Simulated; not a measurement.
# YbGe5Co, a composed functional: a self-consistent calculation at fixed positions

Program: an electronic-structure code (development build), plane waves with its own PAW datasets. The cell is a known structure type with other elements put in, then strained and with its atoms displaced. It was generated, and needn't be a real material.

## Input

Lengths are in Å, energies in eV and positions fractional. Keys for the starting density, mixing and convergence are left out.

```yaml
crystal:
  lattice:
    - [4.199293, 0.034556, -0.008922]
    - [0.034556, 4.175399, -0.036054]
    - [-0.014546, -0.058782, 6.96208]
  atoms:
    - { symbol: Yb, position: [0.040206, 0.022572, 0.005639] }
    - { symbol: Ge, position: [0.497663, 0.517868, 0.978508] }
    - { symbol: Ge, position: [0.496191, 0.020267, 0.331809] }
    - { symbol: Ge, position: [0.003623, 0.548929, 0.308576] }
    - { symbol: Ge, position: [0.51999, 0.020743, 0.70738] }
    - { symbol: Ge, position: [0.017409, 0.562779, 0.714695] }
    - { symbol: Co, position: [0.978027, 0.013422, 0.513633] }
kpoints:
  mp_grid: { grid: [4, 4, 3], shift: [0.5, 0.0, 0.0] }
magnetization:
  spin_polarized: false
scf:
  occupations: { method: fermi_dirac }
  lower_state_search: "off"
hamiltonian:
  pseudopotentials: { kind: paw }
  xc:
    exchange: { pbe: { weight: 1.0, kappa: 0.559, mu: 0.1256 } }
    correlation: pbesol
basis:
  ecutwfc: 420
```

## Result

- Free energy: -40034.7452 eV per cell, -5719.2493 eV per atom (its zero depends on the PAW datasets)
- Energy extrapolated to zero smearing: -40034.6809 eV per cell
- Valence electrons: 111
- k-points at the start of the run: 24
- Spin: not polarised

Electrons near each atom are the smooth valence density's integral over a sphere (radii in Å: Yb 1.40, Ge 1.40, Co 1.39). The spheres may overlap, only waves up to 11 Å⁻¹ are summed, and the values aren't ionic charges.

| Atom | Electrons |
|---|---|
| Yb 1 | 22.22 |
| Ge 2 | 12.95 |
| Ge 3 | 13.00 |
| Ge 4 | 12.91 |
| Ge 5 | 13.06 |
| Ge 6 | 13.01 |
| Co 7 | 17.10 |

Long-wave Fourier components of the smooth valence density, as its integral over the cell times exp(-iG·r), in electrons:

| h k l | d, Å | Re | Im |
|---|---|---|---|
| 0 0 1 | 6.961 | 1.65 | 4.07 |
| 1 0 0 | 4.199 | 21.7 | -3.36 |
| 0 1 0 | 4.175 | 23.5 | 2.18 |
| 0 1 -1 | 3.607 | -7.39 | -1.23 |
| 1 0 -1 | 3.602 | -3.81 | -5.12 |
| 1 0 1 | 3.589 | -5.61 | -7.88 |
| 0 1 1 | 3.554 | -9.32 | -1.24 |
| 0 0 2 | 3.481 | 9.67 | 5.35 |
| 1 1 0 | 2.985 | 0.85 | 4.68 |
| 1 -1 0 | 2.936 | 0.46 | -4.72 |
| 1 1 -1 | 2.759 | 26.2 | -12.1 |
| 1 1 1 | 2.729 | 19.8 | -9.21 |
| 1 -1 1 | 2.714 | 22.9 | -0.69 |
| 1 -1 -1 | 2.697 | 25.7 | -1.39 |

This state isn't known to be the ground state.
